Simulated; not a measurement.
# Sr2HgN2, r2SCAN: a self-consistent calculation at fixed positions

Program: an electronic-structure code (development build), plane waves with its own PAW datasets. The cell is a known structure type with other elements put in, at an estimated volume. It was generated, and needn't be a real material.

## Input

Lengths are in Å, energies in eV and positions fractional. Keys for the starting density, mixing and convergence are left out.

```yaml
crystal:
  lattice:
    - [0.0, 4.131454, 0.0]
    - [4.131454, 0.0, 0.0]
    - [2.065727, 2.065727, -6.495198]
  atoms:
    - { symbol: Sr, position: [0.3443, 0.3443, 0.3114] }
    - { symbol: Sr, position: [0.6557, 0.6557, 0.6886] }
    - { symbol: Hg, position: [0.0, 0.0, 0.0] }
    - { symbol: "N", position: [0.1411, 0.1411, 0.7178] }
    - { symbol: "N", position: [0.8589, 0.8589, 0.2822] }
kpoints:
  mp_grid: { grid: [5, 5, 3], shift: [0.0, 0.0, 0.0] }
magnetization:
  spin_polarized: false
scf:
  occupations: { method: gaussian, width: 0.0253 }
  lower_state_search: "off"
hamiltonian:
  pseudopotentials: { kind: paw }
  xc: r2scan
basis:
  ecutwfc: 500
```

## Result

- Free energy: -21708.8749 eV per cell, -4341.7750 eV per atom (its zero depends on the PAW datasets)
- Energy extrapolated to zero smearing: -21708.8749 eV per cell
- Valence electrons: 50
- k-points at the start of the run: 24
- Spin: not polarised

Electrons near each atom are the smooth valence density's integral over a sphere (radii in Å: Sr 1.40, Hg 1.40, N 1.02). The spheres may overlap, only waves up to 11 Å⁻¹ are summed, and the values aren't ionic charges.

| Atom | Electrons |
|---|---|
| Sr 1 | 8.00 |
| Sr 2 | 8.00 |
| Hg 3 | 19.49 |
| N 4 | 4.90 |
| N 5 | 4.90 |

Long-wave Fourier components of the smooth valence density, as its integral over the cell times exp(-iG·r), in electrons:

| h k l | d, Å | Re | Im |
|---|---|---|---|
| 0 0 1 | 6.495 | 9.67 | 0.00 |
| 0 1 0 | 3.937 | 13.6 | 0.00 |
| 0 1 1 | 3.937 | 13.6 | 0.00 |
| 1 0 0 | 3.937 | 13.6 | 0.00 |
| 1 0 1 | 3.937 | 13.6 | 0.00 |
| 0 0 2 | 3.248 | -1.10 | 0.00 |
| 0 1 2 | 2.989 | 15.2 | 0.00 |
| 0 1 -1 | 2.989 | 15.2 | 0.00 |
| 1 0 2 | 2.989 | 15.2 | 0.00 |
| 1 0 -1 | 2.989 | 15.2 | 0.00 |
| 1 1 1 | 2.921 | 27.9 | 0.00 |
| 1 -1 0 | 2.921 | 27.9 | 0.00 |
| 1 1 0 | 2.664 | 6.77 | 0.00 |
| 1 1 2 | 2.664 | 6.77 | 0.00 |

This state isn't known to be the ground state.
